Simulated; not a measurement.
# Te2Ge2Hf2, PBE: a self-consistent calculation at fixed positions

Program: an electronic-structure code (development build), plane waves with its own PAW datasets. The cell is a known structure type with other elements put in, then strained and with its atoms displaced. It was generated, and needn't be a real material.

## Input

Lengths are in Å, energies in eV and positions fractional. Keys for the starting density, mixing and convergence are left out.

```yaml
crystal:
  lattice:
    - [3.769859, -0.012564, -0.005392]
    - [-0.012564, 3.850411, 0.003501]
    - [-0.011983, 0.00778, 8.397365]
  atoms:
    - { symbol: Te, position: [0.988542, 0.418424, 0.635316] }
    - { symbol: Te, position: [0.550264, 0.946446, 0.380671] }
    - { symbol: Ge, position: [0.055414, 0.05288, 0.994274] }
    - { symbol: Ge, position: [0.450719, 0.476252, 0.000286] }
    - { symbol: Hf, position: [0.965913, 0.51266, 0.263241] }
    - { symbol: Hf, position: [0.508167, 0.964025, 0.734066] }
kpoints:
  mp_grid: { grid: [5, 5, 2], shift: [0.0, 0.5, 0.0] }
magnetization:
  spin_polarized: false
scf:
  occupations: { method: fermi_dirac }
  lower_state_search: "off"
hamiltonian:
  pseudopotentials: { kind: paw }
  xc: pbe
basis:
  ecutwfc: 420
```

## Result

- Free energy: -53994.1642 eV per cell, -8999.0274 eV per atom (its zero depends on the PAW datasets)
- Energy extrapolated to zero smearing: -53994.1429 eV per cell
- Valence electrons: 112
- k-points at the start of the run: 26
- Spin: not polarised

Electrons near each atom are the smooth valence density's integral over a sphere (radii in Å: Te 1.40, Ge 1.40, Hf 1.40). The spheres may overlap, only waves up to 11 Å⁻¹ are summed, and the values aren't ionic charges.

| Atom | Electrons |
|---|---|
| Te 1 | 14.41 |
| Te 2 | 14.46 |
| Ge 3 | 13.23 |
| Ge 4 | 13.24 |
| Hf 5 | 24.09 |
| Hf 6 | 24.10 |

Long-wave Fourier components of the smooth valence density, as its integral over the cell times exp(-iG·r), in electrons:

| h k l | d, Å | Re | Im |
|---|---|---|---|
| 0 0 1 | 8.397 | 1.45 | 1.44 |
| 0 0 2 | 4.199 | -18.7 | 0.16 |
| 0 1 0 | 3.850 | -0.09 | -0.93 |
| 1 0 0 | 3.770 | -0.06 | 2.53 |
| 0 1 1 | 3.502 | 1.77 | 19.4 |
| 0 1 -1 | 3.498 | -5.70 | -28.6 |
| 1 0 -1 | 3.443 | -4.24 | 12.1 |
| 1 0 1 | 3.436 | 5.43 | -32.1 |
| 0 1 2 | 2.840 | -5.04 | 2.18 |
| 0 1 -2 | 2.835 | 8.28 | -19.5 |
| 1 0 -2 | 2.809 | 0.72 | 0.31 |
| 1 0 2 | 2.801 | -3.94 | -20.7 |
| 0 0 3 | 2.799 | 40.3 | -0.79 |
| 1 -1 0 | 2.703 | -27.3 | 9.82 |

This state isn't known to be the ground state.
